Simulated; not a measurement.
# Ga16Rh8Y8, LDA: a self-consistent calculation at fixed positions

Program: an electronic-structure code (development build), plane waves with its own PAW datasets. The cell is disordered. It was generated, and needn't be a real material.

## Input

Lengths are in Å, energies in eV and positions fractional. Keys for the starting density, mixing and convergence are left out.

```yaml
crystal:
  lattice:
    - [7.703506, 1.540786, 0.805546]
    - [0.542158, 9.412992, -0.138078]
    - [-4.698836, -0.249568, 7.492519]
  atoms:
    - { symbol: Ga, position: [0.37054, 0.145855, 0.470317] }
    - { symbol: Ga, position: [0.325881, 0.321197, 0.661233] }
    - { symbol: Ga, position: [0.577604, 0.70396, 0.601893] }
    - { symbol: Ga, position: [0.845995, 0.807049, 0.741848] }
    - { symbol: Ga, position: [0.96963, 0.250026, 0.396838] }
    - { symbol: Ga, position: [0.244978, 0.711226, 0.488215] }
    - { symbol: Ga, position: [0.638868, 0.169808, 0.093195] }
    - { symbol: Ga, position: [0.60823, 0.906989, 0.479251] }
    - { symbol: Ga, position: [0.784481, 0.121311, 0.906355] }
    - { symbol: Ga, position: [0.371867, 0.52129, 0.034066] }
    - { symbol: Ga, position: [0.316676, 0.049617, 0.947762] }
    - { symbol: Ga, position: [0.152567, 0.159744, 0.677118] }
    - { symbol: Ga, position: [0.281621, 0.30169, 0.952613] }
    - { symbol: Ga, position: [0.62056, 0.617643, 0.859452] }
    - { symbol: Ga, position: [0.907586, 0.077165, 0.705452] }
    - { symbol: Ga, position: [0.740587, 0.066701, 0.397859] }
    - { symbol: Rh, position: [0.991798, 0.85649, 0.565018] }
    - { symbol: Rh, position: [0.274737, 0.686477, 0.795764] }
    - { symbol: Rh, position: [0.894871, 0.414535, 0.877627] }
    - { symbol: Rh, position: [0.096952, 0.912701, 0.965718] }
    - { symbol: Rh, position: [0.72627, 0.481861, 0.197216] }
    - { symbol: Rh, position: [0.598583, 0.372003, 0.908106] }
    - { symbol: Rh, position: [0.524722, 0.804803, 0.031653] }
    - { symbol: Rh, position: [0.834094, 0.719958, 0.301652] }
    - { symbol: "Y", position: [0.134019, 0.459859, 0.353915] }
    - { symbol: "Y", position: [0.50712, 0.964259, 0.749828] }
    - { symbol: "Y", position: [0.1275, 0.185643, 0.13167] }
    - { symbol: "Y", position: [0.385069, 0.736586, 0.25928] }
    - { symbol: "Y", position: [0.860099, 0.494442, 0.55469] }
    - { symbol: "Y", position: [0.973335, 0.678479, 0.047738] }
    - { symbol: "Y", position: [0.008294, 0.952081, 0.274166] }
    - { symbol: "Y", position: [0.52217, 0.346536, 0.319557] }
kpoints:
  mp_grid: { grid: [3, 2, 3], shift: [0.5, 0.5, 0.0] }
magnetization:
  spin_polarized: false
scf:
  occupations: { method: fermi_dirac }
  lower_state_search: "off"
hamiltonian:
  pseudopotentials: { kind: paw }
  xc: lda
basis:
  ecutwfc: 420
```

## Result

- Free energy: -139507.8797 eV per cell, -4359.6212 eV per atom (its zero depends on the PAW datasets)
- Energy extrapolated to zero smearing: -139507.5445 eV per cell
- Valence electrons: 432
- k-points at the start of the run: 9
- Spin: not polarised

Electrons near each atom are the smooth valence density's integral over a sphere (radii in Å: Ga 1.40, Rh 1.40, Y 1.40). The spheres may overlap, only waves up to 11 Å⁻¹ are summed, and the values aren't ionic charges.

| Atom | Electrons |
|---|---|
| Ga 1 | 12.34 |
| Ga 2 | 12.39 |
| Ga 3 | 12.67 |
| Ga 4 | 12.66 |
| Ga 5 | 12.38 |
| Ga 6 | 12.44 |
| Ga 7 | 12.37 |
| Ga 8 | 12.55 |
| Ga 9 | 12.47 |
| Ga 10 | 12.52 |
| Ga 11 | 12.63 |
| Ga 12 | 12.57 |
| Ga 13 | 12.45 |
| Ga 14 | 12.61 |
| Ga 15 | 12.44 |
| Ga 16 | 12.50 |
| Rh 17 | 16.62 |
| Rh 18 | 16.29 |
| Rh 19 | 16.26 |
| Rh 20 | 16.48 |
| Rh 21 | 16.43 |
| Rh 22 | 16.55 |
| Rh 23 | 16.38 |
| Rh 24 | 16.37 |
| Y 25 | 9.21 |
| Y 26 | 9.17 |
| Y 27 | 9.17 |
| Y 28 | 9.18 |
| Y 29 | 8.99 |
| Y 30 | 9.11 |
| Y 31 | 9.13 |
| Y 32 | 9.11 |

Long-wave Fourier components of the smooth valence density, as its integral over the cell times exp(-iG·r), in electrons:

| h k l | d, Å | Re | Im |
|---|---|---|---|
| 0 1 0 | 9.123 | 12.2 | 11.9 |
| 0 0 1 | 7.950 | 22.2 | 26.1 |
| 1 0 -1 | 6.895 | -43.9 | -3.04 |
| 1 0 0 | 6.889 | -0.71 | 16.8 |
| 1 1 0 | 6.282 | 12.7 | -8.32 |
| 1 1 -1 | 6.142 | 25.0 | -24.9 |
| 0 1 1 | 6.127 | -25.4 | -1.15 |
| 0 1 -1 | 5.868 | -19.9 | -29.8 |
| 1 -1 -1 | 5.026 | 4.27 | -40.5 |
| 1 -1 0 | 4.949 | 31.8 | -2.14 |
| 0 2 0 | 4.561 | -31.3 | -1.75 |
| 1 0 -2 | 4.358 | -7.38 | -28.1 |
| 1 0 1 | 4.354 | -8.31 | -3.88 |
| 1 2 0 | 4.318 | 2.57 | 35.6 |

This state isn't known to be the ground state.
